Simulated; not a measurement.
# Mn2As2, PBEsol +U: a self-consistent calculation at fixed positions

Program: an electronic-structure code (development build), plane waves with its own PAW datasets. The cell is a known structure type with other elements put in, at an estimated volume. It was generated, and needn't be a real material.

## Input

Lengths are in Å, energies in eV and positions fractional. Keys for the starting density, mixing and convergence are left out.

```yaml
crystal:
  lattice:
    - [5.27086304, 2.63543152, 2.63543152]
    - [2.63543152, 5.27086304, 2.63543152]
    - [2.63543152, 2.63543152, 5.27086304]
  atoms:
    - { symbol: Mn, position: [0.0, 0.0, 0.0], spin: 4.0 }
    - { symbol: Mn, position: [0.5, 0.5, 0.5], spin: 4.0 }
    - { symbol: As, position: [0.25, 0.25, 0.25] }
    - { symbol: As, position: [0.75, 0.75, 0.75] }
kpoints:
  mp_grid: { grid: [6, 6, 6], shift: [0.0, 0.0, 0.0] }
magnetization:
  spin_polarized: true
scf:
  occupations: { method: gaussian, width: 0.0544 }
hamiltonian:
  pseudopotentials: { kind: paw }
  xc: pbesol
  hubbard:
    projectors: all-electron-ortho-atomic
    sites: [{ species: Mn, l: d, u_eff: 2.54 }]
basis:
  ecutwfc: 420
```

## Result

- Free energy: -17361.4075 eV per cell, -4340.3519 eV per atom (its zero depends on the PAW datasets)
- Energy extrapolated to zero smearing: -17361.4066 eV per cell
- Valence electrons: 60
- k-points at the start of the run: 32
- Spin: collinear
- Total spin moment of the cell: about 8.1 μB

Electrons near each atom are the smooth valence density's integral over a sphere (radii in Å: Mn 1.40, As 1.40). The spheres may overlap, only waves up to 11 Å⁻¹ are summed, and the values aren't ionic charges. The spin moments are the program's own, from other spheres that don't overlap.

| Atom | Electrons | Spin moment, μB |
|---|---|---|
| Mn 1 | 14.12 | 4.08 |
| Mn 2 | 14.12 | 4.08 |
| As 3 | 14.19 | -0.21 |
| As 4 | 14.19 | -0.21 |

Long-wave Fourier components of the smooth valence density, as its integral over the cell times exp(-iG·r), in electrons:

| h k l | d, Å | Re | Im |
|---|---|---|---|
| 0 1 1 | 3.043 | 0.45 | 0.00 |
| 1 0 1 | 3.043 | 0.45 | 0.00 |
| 1 1 0 | 3.043 | 0.45 | 0.00 |
| 2 2 2 | 3.043 | 0.46 | 0.00 |
| 1 2 1 | 2.635 | 37.2 | 0.00 |
| 1 1 2 | 2.635 | 37.2 | 0.00 |
| 2 1 1 | 2.635 | 37.2 | 0.00 |
| 0 1 -1 | 1.863 | 27.2 | 0.00 |
| 1 -1 0 | 1.863 | 27.2 | 0.00 |
| 1 0 -1 | 1.863 | 27.2 | 0.00 |
| 2 3 3 | 1.863 | 27.2 | 0.00 |
| 3 3 2 | 1.863 | 27.2 | 0.00 |
| 3 2 3 | 1.863 | 27.2 | 0.00 |
| 0 2 0 | 1.589 | 0.55 | 0.00 |

This state isn't known to be the ground state.
